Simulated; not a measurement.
# Ge2Zr2Te2, r2SCAN: a self-consistent calculation at fixed positions

Program: an electronic-structure code (development build), plane waves with its own PAW datasets. The cell is a known structure type with other elements put in, at an estimated volume. It was generated, and needn't be a real material.

## Input

Lengths are in Å, energies in eV and positions fractional. Keys for the starting density, mixing and convergence are left out.

```yaml
crystal:
  lattice:
    - [3.724912, 0.0, 0.0]
    - [0.0, 3.724912, 0.0]
    - [0.0, 0.0, 9.583679]
  atoms:
    - { symbol: Ge, position: [0.0, 0.0, 0.0] }
    - { symbol: Ge, position: [0.5, 0.5, 0.0] }
    - { symbol: Zr, position: [0.0, 0.5, 0.225] }
    - { symbol: Zr, position: [0.5, 0.0, 0.775] }
    - { symbol: Te, position: [0.0, 0.5, 0.636] }
    - { symbol: Te, position: [0.5, 0.0, 0.364] }
kpoints:
  mp_grid: { grid: [5, 5, 2], shift: [0.5, 0.5, 0.5] }
magnetization:
  spin_polarized: false
scf:
  occupations: { method: fermi_dirac, width: 0.1112 }
  lower_state_search: "off"
hamiltonian:
  pseudopotentials: { kind: paw }
  xc: r2scan
basis:
  ecutwfc: 500
```

## Result

- Free energy: -30990.8332 eV per cell, -5165.1389 eV per atom (its zero depends on the PAW datasets)
- Energy extrapolated to zero smearing: -30990.8187 eV per cell
- Valence electrons: 84
- k-points at the start of the run: 6
- Spin: not polarised

Electrons near each atom are the smooth valence density's integral over a sphere (radii in Å: Ge 1.40, Zr 1.40, Te 1.40). The spheres may overlap, only waves up to 11 Å⁻¹ are summed, and the values aren't ionic charges.

| Atom | Electrons |
|---|---|
| Ge 1 | 13.25 |
| Ge 2 | 13.25 |
| Zr 3 | 9.98 |
| Zr 4 | 9.98 |
| Te 5 | 14.25 |
| Te 6 | 14.25 |

Long-wave Fourier components of the smooth valence density, as its integral over the cell times exp(-iG·r), in electrons:

| h k l | d, Å | Re | Im |
|---|---|---|---|
| 0 0 1 | 9.584 | 10.5 | 0.00 |
| 0 0 2 | 4.792 | 3.56 | 0.00 |
| 0 1 1 | 3.472 | 0.00 | -2.48 |
| 0 1 -1 | 3.472 | 0.00 | 2.48 |
| 1 0 1 | 3.472 | 0.00 | 2.48 |
| 1 0 -1 | 3.472 | 0.00 | -2.48 |
| 0 0 3 | 3.195 | 30.7 | 0.00 |
| 0 1 2 | 2.941 | 0.00 | 22.0 |
| 0 1 -2 | 2.941 | 0.00 | -22.0 |
| 1 0 2 | 2.941 | 0.00 | -22.0 |
| 1 0 -2 | 2.941 | 0.00 | 22.0 |
| 1 1 0 | 2.634 | -8.52 | 0.00 |
| 1 -1 0 | 2.634 | -8.52 | 0.00 |
| 1 1 1 | 2.540 | 26.4 | 0.00 |

This state isn't known to be the ground state.
